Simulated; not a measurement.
# BaB2O5Ni, a composed functional: a self-consistent calculation at fixed positions

Program: an electronic-structure code (development build), plane waves with its own PAW datasets. The cell is a known structure type with other elements put in, at an estimated volume. It was generated, and needn't be a real material.

## Input

Lengths are in Å, energies in eV and positions fractional. Keys for the starting density, mixing and convergence are left out.

```yaml
crystal:
  lattice:
    - [3.208364, 4.53425675, 0.0]
    - [3.208364, -4.53425675, 0.0]
    - [0.42025897, 0.0, -3.90665402]
  atoms:
    - { symbol: Ba, position: [0.0, 0.0, 0.0] }
    - { symbol: B, position: [0.4879, 0.8705, 0.6] }
    - { symbol: B, position: [0.1295, 0.5121, 0.4] }
    - { symbol: O, position: [0.238, 0.762, 0.5] }
    - { symbol: O, position: [0.5411, 0.0853, 0.757] }
    - { symbol: O, position: [0.9147, 0.4589, 0.243] }
    - { symbol: O, position: [0.6666, 0.7608, 0.535] }
    - { symbol: O, position: [0.2392, 0.3334, 0.465] }
    - { symbol: Ni, position: [0.5898, 0.4102, 0.5] }
kpoints:
  mp_grid: { grid: [4, 4, 5], shift: [0.0, 0.0, 0.5] }
magnetization:
  spin_polarized: false
scf:
  occupations: { method: fermi_dirac }
  lower_state_search: "off"
hamiltonian:
  pseudopotentials: { kind: paw }
  xc: { exchange: { b88: 0.67, rpw86: 0.33 }, correlation: lyp }
basis:
  ecutwfc: 420
```

## Result

- Free energy: -15010.2393 eV per cell, -1667.8044 eV per atom (its zero depends on the PAW datasets)
- Energy extrapolated to zero smearing: -15010.2076 eV per cell
- Valence electrons: 64
- k-points at the start of the run: 27
- Spin: not polarised

Electrons near each atom are the smooth valence density's integral over a sphere (radii in Å: Ba 1.40, B 1.15, O 0.95, Ni 1.38). The spheres may overlap, only waves up to 11 Å⁻¹ are summed, and the values aren't ionic charges.

| Atom | Electrons |
|---|---|
| Ba 1 | 7.38 |
| B 2 | 5.57 |
| B 3 | 5.57 |
| O 4 | 6.03 |
| O 5 | 5.90 |
| O 6 | 5.90 |
| O 7 | 5.92 |
| O 8 | 5.92 |
| Ni 9 | 18.19 |

Long-wave Fourier components of the smooth valence density, as its integral over the cell times exp(-iG·r), in electrons:

| h k l | d, Å | Re | Im |
|---|---|---|---|
| 0 1 0 | 5.218 | -10.2 | -5.01 |
| 1 0 0 | 5.218 | -10.2 | 5.01 |
| 1 -1 0 | 4.534 | 3.09 | -9.40 |
| 0 0 1 | 3.907 | -27.2 | 0.00 |
| 0 1 1 | 3.267 | 16.5 | 11.7 |
| 1 0 1 | 3.267 | 16.5 | -11.7 |
| 1 1 0 | 3.190 | 5.77 | 0.00 |
| 0 1 -1 | 3.004 | 17.9 | -8.94 |
| 1 0 -1 | 3.004 | 17.9 | 8.94 |
| 1 -1 1 | 2.960 | -4.27 | 6.45 |
| 1 -1 -1 | 2.960 | -4.27 | 6.45 |
| 1 -2 0 | 2.732 | 4.29 | 12.9 |
| 2 -1 0 | 2.732 | 4.29 | 12.9 |
| 1 1 1 | 2.611 | -10.5 | 0.00 |

This state isn't known to be the ground state.
